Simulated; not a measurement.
# Cd2Yb4S8, a composed functional: a self-consistent calculation at fixed positions

Program: an electronic-structure code (development build), plane waves with its own PAW datasets. The cell is a slab in vacuum. It was generated, and needn't be a real material.

## Input

Lengths are in Å, energies in eV and positions fractional. Keys for the starting density, mixing and convergence are left out.

```yaml
crystal:
  lattice:
    - [7.946814, 0.0, 0.0]
    - [3.782262, -6.893862, 0.0]
    - [0.0, 0.0, 21.93010317]
  atoms:
    - { symbol: Cd, position: [0.074727, 0.093107, 0.42766477] }
    - { symbol: Cd, position: [0.402564, 0.439459, 0.50006205] }
    - { symbol: Yb, position: [0.888464, 0.946958, 0.61161401] }
    - { symbol: Yb, position: [0.388577, 0.940985, 0.60922583] }
    - { symbol: Yb, position: [0.890485, 0.442693, 0.61240492] }
    - { symbol: Yb, position: [0.736515, 0.765255, 0.46214507] }
    - { symbol: S, position: [0.568476, 0.600345, 0.53776974] }
    - { symbol: S, position: [0.419635, 0.917732, 0.39083521] }
    - { symbol: S, position: [0.572219, 0.090103, 0.53942603] }
    - { symbol: S, position: [0.065139, 0.104702, 0.53948909] }
    - { symbol: S, position: [0.059683, 0.605409, 0.5386747] }
    - { symbol: S, position: [0.915313, 0.919225, 0.38919435] }
    - { symbol: S, position: [0.408203, 0.42255, 0.38759508] }
    - { symbol: S, position: [0.913135, 0.424934, 0.38921313] }
kpoints:
  mp_grid: { grid: [3, 3, 1], shift: [0.0, 0.0, 0.0] }
magnetization:
  spin_polarized: false
scf:
  occupations: { method: fermi_dirac }
  lower_state_search: "off"
hamiltonian:
  pseudopotentials: { kind: paw }
  xc: { exchange: { rpbe: 0.71, b88: 0.29 }, correlation: lda }
efield:
  axis: 3
  dipole_correction: true
basis:
  ecutwfc: 420
```

## Result

- Free energy: -79610.1200 eV per cell, -5686.4371 eV per atom (its zero depends on the PAW datasets)
- Energy extrapolated to zero smearing: -79609.7215 eV per cell
- Valence electrons: 184
- k-points at the start of the run: 5
- Spin: not polarised

Electrons near each atom are the smooth valence density's integral over a sphere (radii in Å: Cd 1.40, Yb 1.40, S 1.32). The spheres may overlap, only waves up to 11 Å⁻¹ are summed, and the values aren't ionic charges.

| Atom | Electrons |
|---|---|
| Cd 1 | 18.86 |
| Cd 2 | 18.83 |
| Yb 3 | 22.01 |
| Yb 4 | 22.01 |
| Yb 5 | 22.00 |
| Yb 6 | 21.94 |
| S 7 | 5.45 |
| S 8 | 5.09 |
| S 9 | 5.42 |
| S 10 | 5.42 |
| S 11 | 5.38 |
| S 12 | 5.12 |
| S 13 | 4.93 |
| S 14 | 5.09 |

Long-wave Fourier components of the smooth valence density, as its integral over the cell times exp(-iG·r), in electrons:

| h k l | d, Å | Re | Im |
|---|---|---|---|
| 0 0 1 | 21.930 | -156 | 21.8 |
| 0 0 2 | 10.965 | 87.9 | -30.6 |
| 0 0 3 | 7.310 | -11.5 | 21.1 |
| 1 0 0 | 6.967 | 16.6 | 17.4 |
| 0 1 0 | 6.894 | 20.9 | 12.9 |
| 1 1 0 | 6.802 | -13.6 | -19.6 |
| 1 0 1 | 6.640 | -18.4 | -9.57 |
| 1 0 -1 | 6.640 | -2.97 | -18.5 |
| 0 1 1 | 6.577 | -18.5 | -5.52 |
| 0 1 -1 | 6.577 | -10.9 | -17.4 |
| 1 1 1 | 6.497 | 16.9 | 8.37 |
| 1 1 -1 | 6.497 | 5.94 | 18.8 |
| 1 0 2 | 5.880 | 6.11 | 1.09 |
| 1 0 -2 | 5.880 | -14.3 | 10.5 |

This state isn't known to be the ground state.
